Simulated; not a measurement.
# Ga2F6, PBE: a self-consistent calculation at fixed positions

Program: an electronic-structure code (development build), plane waves with its own PAW datasets. The cell matches entry 8100893 of the Crystallography Open Database, at 1.000 times its volume per atom.

## Input

Lengths are in Å, energies in eV and positions fractional. Keys for the starting density, mixing and convergence are left out.

```yaml
crystal:
  lattice:
    - [5.012167, 0.0, 0.0]
    - [-2.506084, 4.340665, 0.0]
    - [-2.506084, 1.446888, 4.330144]
  atoms:
    - { symbol: Ga, position: [0.0, 0.0, 0.0] }
    - { symbol: Ga, position: [0.5, 0.5, 0.5] }
    - { symbol: F, position: [0.1424, 0.6425, 0.2499] }
    - { symbol: F, position: [0.3575, 0.25, 0.2499] }
    - { symbol: F, position: [0.75, 0.8576, 0.2499] }
    - { symbol: F, position: [0.8576, 0.3575, 0.7501] }
    - { symbol: F, position: [0.6425, 0.75, 0.7501] }
    - { symbol: F, position: [0.25, 0.1424, 0.7501] }
kpoints:
  mp_grid: { grid: [5, 5, 4], shift: [0.0, 0.0, 0.0] }
magnetization:
  spin_polarized: false
scf:
  occupations: { method: fermi_dirac }
  lower_state_search: "off"
hamiltonian:
  pseudopotentials: { kind: paw }
  xc: pbe
basis:
  ecutwfc: 420
```

## Result

- Free energy: -12420.1799 eV per cell, -1552.5225 eV per atom (its zero depends on the PAW datasets)
- Energy extrapolated to zero smearing: -12420.1799 eV per cell
- Valence electrons: 68
- k-points at the start of the run: 51
- Spin: not polarised

Electrons near each atom are the smooth valence density's integral over a sphere (radii in Å: Ga 1.40, F 0.96). The spheres may overlap, only waves up to 11 Å⁻¹ are summed, and the values aren't ionic charges.

| Atom | Electrons |
|---|---|
| Ga 1 | 13.32 |
| Ga 2 | 13.32 |
| F 3 | 6.78 |
| F 4 | 6.78 |
| F 5 | 6.78 |
| F 6 | 6.78 |
| F 7 | 6.78 |
| F 8 | 6.78 |

Long-wave Fourier components of the smooth valence density, as its integral over the cell times exp(-iG·r), in electrons:

| h k l | d, Å | Re | Im |
|---|---|---|---|
| 0 0 1 | 4.330 | 0.02 | 0.00 |
| 1 -1 0 | 3.609 | 25.9 | 0.00 |
| 0 1 1 | 3.609 | 25.9 | 0.00 |
| 1 0 -1 | 3.609 | 25.9 | 0.00 |
| 1 0 1 | 2.600 | 10.9 | 0.00 |
| 1 -1 -2 | 2.600 | 10.9 | 0.00 |
| 0 1 -1 | 2.600 | 10.9 | 0.00 |
| 2 -1 -1 | 2.506 | 3.09 | 0.00 |
| 1 1 0 | 2.506 | 3.09 | 0.00 |
| 1 -2 -1 | 2.506 | 3.09 | 0.00 |
| 1 -2 -2 | 2.169 | -19.3 | 0.00 |
| 2 -1 0 | 2.169 | -19.3 | 0.00 |
| 1 1 1 | 2.169 | 19.3 | 0.00 |
| 1 1 -1 | 2.169 | -19.3 | 0.00 |

This state isn't known to be the ground state.
